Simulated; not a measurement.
# S2CrCu, a composed functional: a self-consistent calculation at fixed positions

Program: an electronic-structure code (development build), plane waves with its own PAW datasets. The cell is a known structure type with other elements put in, at an estimated volume. It was generated, and needn't be a real material.

## Input

Lengths are in Å, energies in eV and positions fractional. Keys for the starting density, mixing and convergence are left out.

```yaml
crystal:
  lattice:
    - [3.47484808, 0.0, 0.0]
    - [-1.73742355, 3.00930676, 0.0]
    - [-1.73742355, 1.00310225, 6.10335865]
  atoms:
    - { symbol: S, position: [0.261, 0.739, 0.783] }
    - { symbol: Cr, position: [0.0, 0.0, 0.0] }
    - { symbol: Cu, position: [0.144, 0.856, 0.432] }
    - { symbol: S, position: [0.739, 0.261, 0.217] }
kpoints:
  mp_grid: { grid: [6, 6, 3], shift: [0.0, 0.0, 0.5] }
magnetization:
  spin_polarized: false
scf:
  occupations: { method: fermi_dirac }
  lower_state_search: "off"
hamiltonian:
  pseudopotentials: { kind: paw }
  xc: { exchange: { rpbe: 0.72, b88: 0.28 }, correlation: pbe }
basis:
  ecutwfc: 420
```

## Result

- Free energy: -11826.2654 eV per cell, -2956.5663 eV per atom (its zero depends on the PAW datasets)
- Energy extrapolated to zero smearing: -11826.1747 eV per cell
- Valence electrons: 45
- k-points at the start of the run: 34
- Spin: not polarised

Electrons near each atom are the smooth valence density's integral over a sphere (radii in Å: S 1.32, Cr 1.40, Cu 1.40). The spheres may overlap, only waves up to 11 Å⁻¹ are summed, and the values aren't ionic charges.

| Atom | Electrons |
|---|---|
| S 1 | 5.51 |
| Cr 2 | 13.52 |
| Cu 3 | 18.74 |
| S 4 | 5.58 |

Long-wave Fourier components of the smooth valence density, as its integral over the cell times exp(-iG·r), in electrons:

| h k l | d, Å | Re | Im |
|---|---|---|---|
| 0 0 1 | 6.103 | -1.54 | -7.25 |
| 0 0 2 | 3.052 | 14.1 | 11.0 |
| 0 1 0 | 2.970 | 17.9 | 11.4 |
| 1 0 0 | 2.970 | 17.9 | -11.4 |
| 1 -1 -1 | 2.970 | 17.9 | 11.4 |
| 0 1 1 | 2.859 | 0.95 | -13.8 |
| 1 0 -1 | 2.859 | 0.95 | 13.8 |
| 1 -1 0 | 2.859 | 0.95 | -13.8 |
| 0 1 -1 | 2.515 | -0.18 | -6.10 |
| 1 0 1 | 2.515 | -0.18 | 6.10 |
| 1 -1 -2 | 2.515 | -0.18 | -6.10 |
| 0 1 2 | 2.325 | 4.30 | 12.4 |
| 1 0 -2 | 2.325 | 4.30 | -12.4 |
| 1 -1 1 | 2.325 | 4.30 | 12.4 |

This state isn't known to be the ground state.
